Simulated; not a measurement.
# Rb2Br6C2, a composed functional: a self-consistent calculation at fixed positions

Program: an electronic-structure code (development build), plane waves with its own PAW datasets. The cell is a known structure type with other elements put in, then strained and with its atoms displaced. It was generated, and needn't be a real material.

## Input

Lengths are in Å, energies in eV and positions fractional. Keys for the starting density, mixing and convergence are left out.

```yaml
crystal:
  lattice:
    - [7.21177, 0.129292, 0.029123]
    - [-3.493915, 6.154396, 0.080396]
    - [0.02473, 0.093109, 6.000917]
  atoms:
    - { symbol: Rb, position: [0.342624, 0.656462, 0.744392] }
    - { symbol: Rb, position: [0.688172, 0.326243, 0.253913] }
    - { symbol: Br, position: [0.167922, 0.85235, 0.270963] }
    - { symbol: Br, position: [0.322551, 0.166056, 0.721319] }
    - { symbol: Br, position: [0.138957, 0.289783, 0.289078] }
    - { symbol: Br, position: [0.827957, 0.151763, 0.729567] }
    - { symbol: Br, position: [0.664418, 0.83483, 0.256182] }
    - { symbol: Br, position: [0.844461, 0.683827, 0.779017] }
    - { symbol: C, position: [0.984288, 0.003465, 0.993253] }
    - { symbol: C, position: [0.98482, 0.997477, 0.515383] }
kpoints:
  mp_grid: { grid: [2, 2, 2], shift: [0, 0, 0] }
magnetization:
  spin_polarized: false
scf:
  occupations: { method: gaussian, width: 0.0759 }
hamiltonian:
  pseudopotentials: { kind: paw }
  xc:
    exchange: pbe
    correlation: pbe
    exx: [{ coeff: 0.334, omega: 0.932 }, { coeff: 0.06 }]
basis:
  ecutwfc: 420
```

## Result

The hybrid ran on the mesh above. Its free energy and density were then corrected to a 3×3×3 mesh, by adding the change that a PBE run showed between the two meshes.

- Free energy: -23750.3217 eV per cell, -2375.0322 eV per atom (its zero depends on the PAW datasets)
- Valence electrons: 68
- k-points at the start of the run: 8
- Spin: not polarised

Electrons near each atom are the smooth valence density's integral over a sphere (radii in Å: Rb 1.40, Br 1.40, C 1.06). The spheres may overlap, only waves up to 11 Å⁻¹ are summed, and the values aren't ionic charges.

| Atom | Electrons |
|---|---|
| Rb 1 | 7.45 |
| Rb 2 | 7.46 |
| Br 3 | 6.03 |
| Br 4 | 6.02 |
| Br 5 | 6.08 |
| Br 6 | 6.05 |
| Br 7 | 6.01 |
| Br 8 | 6.04 |
| C 9 | 2.94 |
| C 10 | 3.07 |

Long-wave Fourier components of the smooth valence density, as its integral over the cell times exp(-iG·r), in electrons:

| h k l | d, Å | Re | Im |
|---|---|---|---|
| 1 0 0 | 6.334 | 7.03 | 1.45 |
| 0 1 0 | 6.214 | 8.29 | -0.74 |
| 1 -1 0 | 6.141 | 6.69 | 1.63 |
| 0 0 1 | 5.999 | -3.46 | 0.37 |
| 1 0 1 | 4.404 | 3.08 | 1.47 |
| 0 1 1 | 4.383 | -4.49 | 1.15 |
| 1 -1 -1 | 4.310 | 2.94 | -2.90 |
| 1 0 -1 | 4.308 | -3.47 | 2.92 |
| 1 -1 1 | 4.272 | -3.07 | 0.84 |
| 0 1 -1 | 4.251 | 2.32 | 3.23 |
| 1 1 0 | 3.648 | 7.78 | -1.24 |
| 2 -1 0 | 3.604 | 6.97 | -2.29 |
| 1 -2 0 | 3.538 | 7.52 | -0.68 |
| 2 0 0 | 3.167 | -9.07 | 1.25 |

This state isn't known to be the ground state.
